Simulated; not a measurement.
# Si2CrPd2, r2SCAN with spin-orbit coupling: a self-consistent calculation at fixed positions

Program: an electronic-structure code (development build), plane waves with its own PAW datasets. The cell is a known structure type with other elements put in, then strained and with its atoms displaced. It was generated, and needn't be a real material.

## Input

Lengths are in Å, energies in eV and positions fractional. Keys for the starting density, mixing and convergence are left out.

```yaml
crystal:
  lattice:
    - [0.003084, 3.979368, 0.003754]
    - [3.991165, 0.003084, -0.089907]
    - [2.100132, 1.986925, -4.74697]
  atoms:
    - { symbol: Si, position: [0.391791, 0.348924, 0.277395] }
    - { symbol: Si, position: [0.546269, 0.594519, 0.79437] }
    - { symbol: Cr, position: [0.980659, 0.970833, 0.02721], spin: 3, spin_axis: [0.00077, 1.0, 0.00094] }
    - { symbol: Pd, position: [0.746756, 0.259549, 0.534489], spin: 1, spin_axis: [0.00077, 1.0, 0.00094] }
    - { symbol: Pd, position: [0.204197, 0.703639, 0.525474], spin: 1, spin_axis: [0.00077, 1.0, 0.00094] }
kpoints:
  mp_grid: { grid: [5, 5, 4], shift: [0.5, 0.5, 0.0] }
magnetization:
  noncollinear: true
  spin_orbit: true
scf:
  occupations: { method: fermi_dirac }
hamiltonian:
  pseudopotentials: { kind: paw_fr }
  xc: r2scan
basis:
  ecutwfc: 500
```

## Result

- Free energy: -18617.3072 eV per cell, -3723.4614 eV per atom (its zero depends on the PAW datasets)
- Energy extrapolated to zero smearing: -18617.2687 eV per cell
- Valence electrons: 58
- k-points at the start of the run: 100
- Spin: spinor wavefunctions
- Total spin moment of the cell: about (0.0, 3.6, 0.0) μB

Electrons near each atom are the smooth valence density's integral over a sphere (radii in Å: Si 1.40, Cr 1.40, Pd 1.40). The spheres may overlap, only waves up to 11 Å⁻¹ are summed, and the values aren't ionic charges. The spin moments are the program's own, under a smooth weight round each atom that overlaps its neighbours', so an atom can show some of a neighbour's spin and they needn't add up to the total.

| Atom | Electrons | Spin moment (x, y, z), μB |
|---|---|---|
| Si 1 | 4.05 | 0.00, -0.07, 0.00 |
| Si 2 | 3.98 | 0.00, -0.07, 0.00 |
| Cr 3 | 12.88 | 0.00, 3.40, 0.00 |
| Pd 4 | 17.86 | 0.00, -0.03, 0.00 |
| Pd 5 | 17.87 | 0.00, -0.03, 0.00 |

Long-wave Fourier components of the smooth valence density, as its integral over the cell times exp(-iG·r), in electrons:

| h k l | d, Å | Re | Im |
|---|---|---|---|
| 0 0 1 | 4.700 | -17.5 | 3.53 |
| 0 1 1 | 3.732 | 13.5 | -0.14 |
| 1 0 0 | 3.667 | 11.0 | 1.23 |
| 1 0 1 | 3.662 | 4.44 | -0.32 |
| 0 1 0 | 3.614 | 3.29 | 0.95 |
| 1 1 1 | 2.819 | -10.2 | -0.24 |
| 1 -1 0 | 2.815 | -11.4 | -1.39 |
| 0 1 2 | 2.519 | 4.43 | -0.30 |
| 1 0 -1 | 2.464 | 6.25 | 1.82 |
| 1 0 2 | 2.460 | 12.2 | -2.77 |
| 1 -1 -1 | 2.450 | 27.0 | 5.27 |
| 1 1 2 | 2.450 | 25.8 | -2.22 |
| 0 1 -1 | 2.413 | 10.6 | 3.82 |
| 1 1 0 | 2.386 | 24.9 | 7.20 |

This state isn't known to be the ground state.
